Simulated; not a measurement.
# Cu3AuCl4O2, r2SCAN +U: a self-consistent calculation at fixed positions

Program: an electronic-structure code (development build), plane waves with its own PAW datasets. The cell is a crystal's, with a point defect. It was generated, and needn't be a real material.

## Input

Lengths are in Å, energies in eV and positions fractional. Keys for the starting density, mixing and convergence are left out.

```yaml
crystal:
  lattice:
    - [-3.779012, 5.031836, 0.022128]
    - [3.837945, 0.068232, 4.920623]
    - [3.967867, 5.178819, -0.032534]
  atoms:
    - { symbol: Cu, position: [0.503969, 0.015356, 0.47701], spin: 1.0 }
    - { symbol: Cu, position: [0.497519, 0.027827, 0.997062], spin: -1.0 }
    - { symbol: Cu, position: [0.003958, 0.507529, 0.494481], spin: 1.0 }
    - { symbol: Au, position: [0.484927, 0.476392, 0.51783] }
    - { symbol: Cl, position: [0.32354, 0.6371, 0.925757] }
    - { symbol: Cl, position: [0.931705, 0.849805, 0.31684] }
    - { symbol: Cl, position: [0.666212, 0.341953, 0.06381] }
    - { symbol: Cl, position: [0.063561, 0.131975, 0.708357] }
    - { symbol: O, position: [0.634597, 0.253409, 0.620893] }
    - { symbol: O, position: [0.374503, 0.728308, 0.368116] }
kpoints:
  mp_grid: { grid: [4, 4, 4], shift: [0.0, 0.0, 0.5] }
magnetization:
  spin_polarized: true
  magnetic_field: 13.54
scf:
  occupations: { method: cold, width: 0.2851 }
hamiltonian:
  pseudopotentials: { kind: paw }
  xc: r2scan
  hubbard:
    projectors: all-electron-ortho-atomic
    sites:
      - { species: Cu, l: d, u_eff: 2.97 }
      - { species: O, l: p, u_eff: 1.34 }
basis:
  ecutwfc: 500
```

## Result

- Free energy: -38525.8757 eV per cell, -3852.5876 eV per atom (its zero depends on the PAW datasets)
- Energy extrapolated to zero smearing: -38525.8594 eV per cell
- Valence electrons: 116
- k-points at the start of the run: 32
- Spin: collinear
- Total spin moment of the cell: about 2.0 μB

Electrons near each atom are the smooth valence density's integral over a sphere (radii in Å: Cu 1.40, Au 1.40, Cl 1.28, O 0.95). The spheres may overlap, only waves up to 11 Å⁻¹ are summed, and the values aren't ionic charges. The spin moments are the program's own, from other spheres that don't overlap.

| Atom | Electrons | Spin moment, μB |
|---|---|---|
| Cu 1 | 18.28 | 0.41 |
| Cu 2 | 18.52 | 0.45 |
| Cu 3 | 18.59 | 0.55 |
| Au 4 | 18.11 | -0.06 |
| Cl 5 | 6.16 | 0.11 |
| Cl 6 | 6.20 | 0.05 |
| Cl 7 | 6.29 | 0.09 |
| Cl 8 | 6.23 | 0.03 |
| O 9 | 5.73 | 0.19 |
| O 10 | 5.70 | 0.17 |

Long-wave Fourier components of the smooth valence density, as its integral over the cell times exp(-iG·r), in electrons:

| h k l | d, Å | Re | Im |
|---|---|---|---|
| 0 0 1 | 5.334 | -33.9 | -0.59 |
| 0 1 1 | 5.274 | 36.9 | -3.45 |
| 1 0 0 | 5.191 | -35.5 | -1.61 |
| 1 -1 0 | 5.145 | -37.2 | -5.22 |
| 1 0 1 | 5.103 | -1.69 | 0.88 |
| 0 1 0 | 4.948 | 0.63 | -6.10 |
| 1 -1 -1 | 3.871 | 2.88 | -4.71 |
| 1 -1 1 | 3.555 | -0.56 | 3.46 |
| 1 1 1 | 3.549 | 6.99 | 0.52 |
| 0 1 2 | 3.141 | -21.1 | -0.07 |
| 1 0 -1 | 3.070 | -4.91 | -0.17 |
| 2 -1 0 | 3.030 | 25.6 | 1.93 |
| 1 -2 -1 | 3.028 | 0.80 | -5.51 |
| 1 0 2 | 3.015 | -22.9 | -0.93 |

This state isn't known to be the ground state.
